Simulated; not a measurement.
# Se8Pd8, r2SCAN: a self-consistent calculation at fixed positions

Program: an electronic-structure code (development build), plane waves with its own PAW datasets. The system is an isolated atom, molecule or cluster in a periodic box.

## Input

Lengths are in Å, energies in eV and positions fractional. Keys for the starting density, mixing and convergence are left out.

```yaml
crystal:
  lattice:
    - [15.119637, 0.0, 0.0]
    - [0.0, 15.119637, 0.0]
    - [0.0, 0.0, 15.119637]
  atoms:
    - { symbol: Se, position: [0.5, 0.5, 0.5] }
    - { symbol: Pd, position: [0.401625298, 0.598374702, 0.598374702] }
    - { symbol: Pd, position: [0.598374702, 0.401625298, 0.401625298] }
    - { symbol: Pd, position: [0.598374702, 0.401625298, 0.598374702] }
    - { symbol: Pd, position: [0.401625298, 0.401625298, 0.401625298] }
    - { symbol: Pd, position: [0.401625298, 0.401625298, 0.598374702] }
    - { symbol: Pd, position: [0.401625298, 0.598374702, 0.401625298] }
    - { symbol: Pd, position: [0.598374702, 0.598374702, 0.598374702] }
    - { symbol: Pd, position: [0.598374702, 0.598374702, 0.401625298] }
    - { symbol: Se, position: [0.303250596, 0.696749404, 0.5] }
    - { symbol: Se, position: [0.696749404, 0.696749404, 0.5] }
    - { symbol: Se, position: [0.303250596, 0.5, 0.696749404] }
    - { symbol: Se, position: [0.5, 0.696749404, 0.303250596] }
    - { symbol: Se, position: [0.696749404, 0.5, 0.696749404] }
    - { symbol: Se, position: [0.303250596, 0.303250596, 0.5] }
    - { symbol: Se, position: [0.5, 0.696749404, 0.696749404] }
kpoints:
  mp_grid: { grid: [1, 1, 1], shift: [0.0, 0.0, 0.0] }
magnetization:
  spin_polarized: false
scf:
  occupations: { method: fermi_dirac }
  lower_state_search: "off"
hamiltonian:
  pseudopotentials: { kind: paw }
  xc: r2scan
total_charge: 1
basis:
  ecutwfc: 500
```

## Result

- Free energy: -99694.5627 eV per cell, -6230.9102 eV per atom (its zero depends on the PAW datasets)
- Energy extrapolated to zero smearing: -99694.1458 eV per cell
- Valence electrons: 271
- k-points at the start of the run: 1
- Spin: not polarised

Electrons near each atom are the smooth valence density's integral over a sphere (radii in Å: Se 1.40, Pd 1.40). The spheres may overlap, only waves up to 11 Å⁻¹ are summed, and the values aren't ionic charges.

| Atom | Electrons |
|---|---|
| Se 1 | 15.21 |
| Pd 2 | 17.15 |
| Pd 3 | 17.01 |
| Pd 4 | 17.05 |
| Pd 5 | 17.04 |
| Pd 6 | 17.09 |
| Pd 7 | 17.10 |
| Pd 8 | 17.15 |
| Pd 9 | 17.10 |
| Se 10 | 14.70 |
| Se 11 | 14.70 |
| Se 12 | 14.70 |
| Se 13 | 14.70 |
| Se 14 | 14.71 |
| Se 15 | 14.71 |
| Se 16 | 14.69 |

Long-wave Fourier components of the smooth valence density, as its integral over the cell times exp(-iG·r), in electrons:

| h k l | d, Å | Re | Im |
|---|---|---|---|
| 0 0 1 | 15.120 | -198 | 29.7 |
| 0 1 0 | 15.120 | -187 | 44.6 |
| 1 0 0 | 15.120 | -187 | -14.9 |
| 0 1 1 | 10.691 | 136 | -53.4 |
| 0 1 -1 | 10.691 | 136 | 4.97 |
| 1 0 1 | 10.691 | 136 | 4.98 |
| 1 0 -1 | 10.691 | 136 | 24.3 |
| 1 1 0 | 10.691 | 118 | -29.2 |
| 1 -1 0 | 10.691 | 146 | 38.8 |
| 1 1 1 | 8.729 | -86.3 | 18.9 |
| 1 1 -1 | 8.729 | -86.2 | -0.01 |
| 1 -1 1 | 8.729 | -113 | -9.44 |
| 1 -1 -1 | 8.729 | -113 | -28.4 |
| 0 0 2 | 7.560 | 56.8 | -18.5 |

This state isn't known to be the ground state.
